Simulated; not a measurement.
# Nb6Pt2, r2SCAN: a self-consistent calculation at fixed positions

Program: an electronic-structure code (development build), plane waves with its own PAW datasets. The cell is a crystal's, with a point defect. It was generated, and needn't be a real material.

## Input

Lengths are in Å, energies in eV and positions fractional. Keys for the starting density, mixing and convergence are left out.

```yaml
crystal:
  lattice:
    - [5.248652, 0.002686, -0.003072]
    - [0.002686, 5.257556, -0.002598]
    - [-0.003072, -0.002598, 5.240604]
  atoms:
    - { symbol: Nb, position: [0.266889, 0.98559, 0.495793] }
    - { symbol: Nb, position: [0.460932, 0.742389, 0.989364] }
    - { symbol: Nb, position: [0.764582, 0.020189, 0.520356] }
    - { symbol: Pt, position: [0.502634, 0.262995, 0.997544] }
    - { symbol: Nb, position: [0.984651, 0.504495, 0.750634] }
    - { symbol: Nb, position: [0.9832, 0.497148, 0.255114] }
    - { symbol: Pt, position: [0.989563, 0.99424, 0.010897] }
    - { symbol: Nb, position: [0.504144, 0.483834, 0.517561] }
kpoints:
  mp_grid: { grid: [4, 4, 4], shift: [0.5, 0.5, 0.5] }
magnetization:
  spin_polarized: false
scf:
  occupations: { method: fermi_dirac }
  lower_state_search: "off"
hamiltonian:
  pseudopotentials: { kind: paw }
  xc: r2scan
basis:
  ecutwfc: 500
```

## Result

- Free energy: -52457.3433 eV per cell, -6557.1679 eV per atom (its zero depends on the PAW datasets)
- Energy extrapolated to zero smearing: -52457.2163 eV per cell
- Valence electrons: 114
- k-points at the start of the run: 32
- Spin: not polarised

Electrons near each atom are the smooth valence density's integral over a sphere (radii in Å: Nb 1.40, Pt 1.40). The spheres may overlap, only waves up to 11 Å⁻¹ are summed, and the values aren't ionic charges.

| Atom | Electrons |
|---|---|
| Nb 1 | 11.39 |
| Nb 2 | 11.31 |
| Nb 3 | 11.41 |
| Pt 4 | 17.07 |
| Nb 5 | 11.45 |
| Nb 6 | 11.40 |
| Pt 7 | 17.06 |
| Nb 8 | 11.48 |

Long-wave Fourier components of the smooth valence density, as the integral over the cell of the density times exp(-iG·r), in electrons:

| h k l | d, Å | Re | Im |
|---|---|---|---|
| 0 1 0 | 5.258 | 2.99 | -5.53 |
| 1 0 0 | 5.249 | 0.08 | 1.11 |
| 0 0 1 | 5.241 | 9.34 | 2.08 |
| 1 1 0 | 3.716 | 9.87 | 4.96 |
| 0 1 -1 | 3.713 | 3.85 | -1.94 |
| 1 -1 0 | 3.713 | 1.80 | -6.99 |
| 1 0 -1 | 3.711 | 1.14 | 1.24 |
| 0 1 1 | 3.710 | 2.91 | -3.98 |
| 1 0 1 | 3.706 | -0.93 | -3.58 |
| 1 1 -1 | 3.034 | 7.13 | 4.99 |
| 1 -1 -1 | 3.030 | 6.38 | -3.12 |
| 1 1 1 | 3.029 | 4.91 | 5.60 |
| 1 -1 1 | 3.029 | 4.47 | -3.23 |
| 0 2 0 | 2.629 | 22.7 | 2.32 |

This state isn't known to be the ground state.
